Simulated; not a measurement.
# Ir3PrB2, PBE: a self-consistent calculation at fixed positions

Program: an electronic-structure code (development build), plane waves with its own PAW datasets. The cell matches entry 1510724 of the Crystallography Open Database, at 1.006 times its volume per atom.

## Input

Lengths are in Å, energies in eV and positions fractional. Keys for the starting density, mixing and convergence are left out.

```yaml
crystal:
  lattice:
    - [2.761075, 4.782319, 0.0]
    - [-2.761075, 4.782319, 0.0]
    - [0.0, 0.0, 3.109661]
  atoms:
    - { symbol: Ir, position: [0.5, 0.5, 0.5] }
    - { symbol: Ir, position: [0.5, 0.0, 0.5] }
    - { symbol: Ir, position: [0.0, 0.5, 0.5] }
    - { symbol: Pr, position: [0.0, 0.0, 0.0] }
    - { symbol: B, position: [0.3333, 0.3334, 0.0] }
    - { symbol: B, position: [0.6666, 0.6667, 0.0] }
kpoints:
  mp_grid: { grid: [4, 4, 6], shift: [0.0, 0.0, 0.0] }
magnetization:
  spin_polarized: false
scf:
  occupations: { method: fermi_dirac }
  lower_state_search: "off"
hamiltonian:
  pseudopotentials: { kind: paw }
  xc: pbe
basis:
  ecutwfc: 420
```

## Result

- Free energy: -43055.8933 eV per cell, -7175.9822 eV per atom (its zero depends on the PAW datasets)
- Energy extrapolated to zero smearing: -43055.6936 eV per cell
- Valence electrons: 70
- k-points at the start of the run: 28
- Spin: not polarised

Electrons near each atom are the smooth valence density's integral over a sphere (radii in Å: Ir 1.40, Pr 1.40, B 1.15). The spheres may overlap, only waves up to 11 Å⁻¹ are summed, and the values aren't ionic charges.

| Atom | Electrons |
|---|---|
| Ir 1 | 16.29 |
| Ir 2 | 16.29 |
| Ir 3 | 16.29 |
| Pr 4 | 10.54 |
| B 5 | 3.14 |
| B 6 | 3.14 |

Long-wave Fourier components of the smooth valence density, as the integral over the cell of the density times exp(-iG·r), in electrons:

| h k l | d, Å | Re | Im |
|---|---|---|---|
| 0 1 0 | 4.782 | -6.74 | 0.00 |
| 1 0 0 | 4.782 | -6.74 | 0.00 |
| 1 1 0 | 4.782 | -6.74 | 0.00 |
| 0 0 1 | 3.110 | -22.1 | 0.00 |
| 1 -1 0 | 2.761 | -2.06 | 0.00 |
| 1 2 0 | 2.761 | -2.06 | 0.00 |
| 2 1 0 | 2.761 | -2.06 | 0.00 |
| 0 1 1 | 2.607 | 11.8 | 0.00 |
| 0 1 -1 | 2.607 | 11.8 | 0.00 |
| 1 0 1 | 2.607 | 11.8 | 0.00 |
| 1 0 -1 | 2.607 | 11.8 | 0.00 |
| 1 1 1 | 2.607 | 11.8 | 0.00 |
| 1 1 -1 | 2.607 | 11.8 | 0.00 |
| 0 2 0 | 2.391 | 25.5 | 0.00 |

This state isn't known to be the ground state. Spin polarisation was switched off, and a magnetic state may lie much lower.
